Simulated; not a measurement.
# I2Pt4O8, r2SCAN: a self-consistent calculation at fixed positions

Program: an electronic-structure code (development build), plane waves with its own PAW datasets. The cell is a known structure type with other elements put in, at an estimated volume. It was generated, and needn't be a real material.

## Input

Lengths are in Å, energies in eV and positions fractional. Keys for the starting density, mixing and convergence are left out.

```yaml
crystal:
  lattice:
    - [6.40389, 0.0, 0.0]
    - [-2.969352, 6.298483, 0.0]
    - [-1.873086, -1.685842, 5.23655]
  atoms:
    - { symbol: I, position: [0.75, 0.8609, 0.143] }
    - { symbol: I, position: [0.25, 0.1391, 0.857] }
    - { symbol: Pt, position: [0.0, 0.5, 0.5] }
    - { symbol: Pt, position: [0.5, 0.0, 0.5] }
    - { symbol: Pt, position: [0.0, 0.5, 0.0] }
    - { symbol: Pt, position: [0.5, 0.5, 0.5] }
    - { symbol: O, position: [0.598, 0.282, 0.35] }
    - { symbol: O, position: [0.402, 0.718, 0.65] }
    - { symbol: O, position: [0.336, 0.5, 0.12] }
    - { symbol: O, position: [0.664, 0.5, 0.88] }
    - { symbol: O, position: [0.163, 0.85, 0.176] }
    - { symbol: O, position: [0.837, 0.15, 0.824] }
    - { symbol: O, position: [0.127, 0.274, 0.481] }
    - { symbol: O, position: [0.873, 0.726, 0.519] }
kpoints:
  mp_grid: { grid: [4, 3, 4], shift: [0.0, 0.5, 0.5] }
magnetization:
  spin_polarized: false
scf:
  occupations: { method: fermi_dirac }
  lower_state_search: "off"
hamiltonian:
  pseudopotentials: { kind: paw }
  xc: r2scan
basis:
  ecutwfc: 500
```

## Result

- Free energy: -69732.1664 eV per cell, -4980.8690 eV per atom (its zero depends on the PAW datasets)
- Energy extrapolated to zero smearing: -69732.0381 eV per cell
- Valence electrons: 154
- k-points at the start of the run: 24
- Spin: not polarised

Electrons near each atom are the smooth valence density's integral over a sphere (radii in Å: I 1.40, Pt 1.40, O 0.95). The spheres may overlap, only waves up to 11 Å⁻¹ are summed, and the values aren't ionic charges.

| Atom | Electrons |
|---|---|
| I 1 | 14.71 |
| I 2 | 14.71 |
| Pt 3 | 16.92 |
| Pt 4 | 16.82 |
| Pt 5 | 16.92 |
| Pt 6 | 16.96 |
| O 7 | 5.56 |
| O 8 | 5.56 |
| O 9 | 5.54 |
| O 10 | 5.54 |
| O 11 | 5.51 |
| O 12 | 5.51 |
| O 13 | 5.50 |
| O 14 | 5.50 |

Long-wave Fourier components of the smooth valence density, as its integral over the cell times exp(-iG·r), in electrons:

| h k l | d, Å | Re | Im |
|---|---|---|---|
| 0 1 0 | 5.995 | -20.9 | 0.00 |
| 1 -1 0 | 5.552 | -5.24 | 0.00 |
| 1 0 0 | 5.261 | -1.11 | 0.00 |
| 0 0 1 | 5.237 | -16.8 | 0.00 |
| 1 0 -1 | 4.867 | 14.5 | 0.00 |
| 0 1 -1 | 4.726 | -5.55 | 0.00 |
| 1 -1 -1 | 4.151 | 6.80 | 0.00 |
| 1 -1 1 | 3.541 | 12.2 | 0.00 |
| 1 1 -1 | 3.492 | -19.7 | 0.00 |
| 0 1 1 | 3.454 | 18.5 | 0.00 |
| 1 -2 0 | 3.442 | 8.80 | 0.00 |
| 1 1 0 | 3.237 | -26.1 | 0.00 |
| 1 0 1 | 3.116 | 26.3 | 0.00 |
| 2 -1 -1 | 3.093 | -31.7 | 0.00 |

This state isn't known to be the ground state.
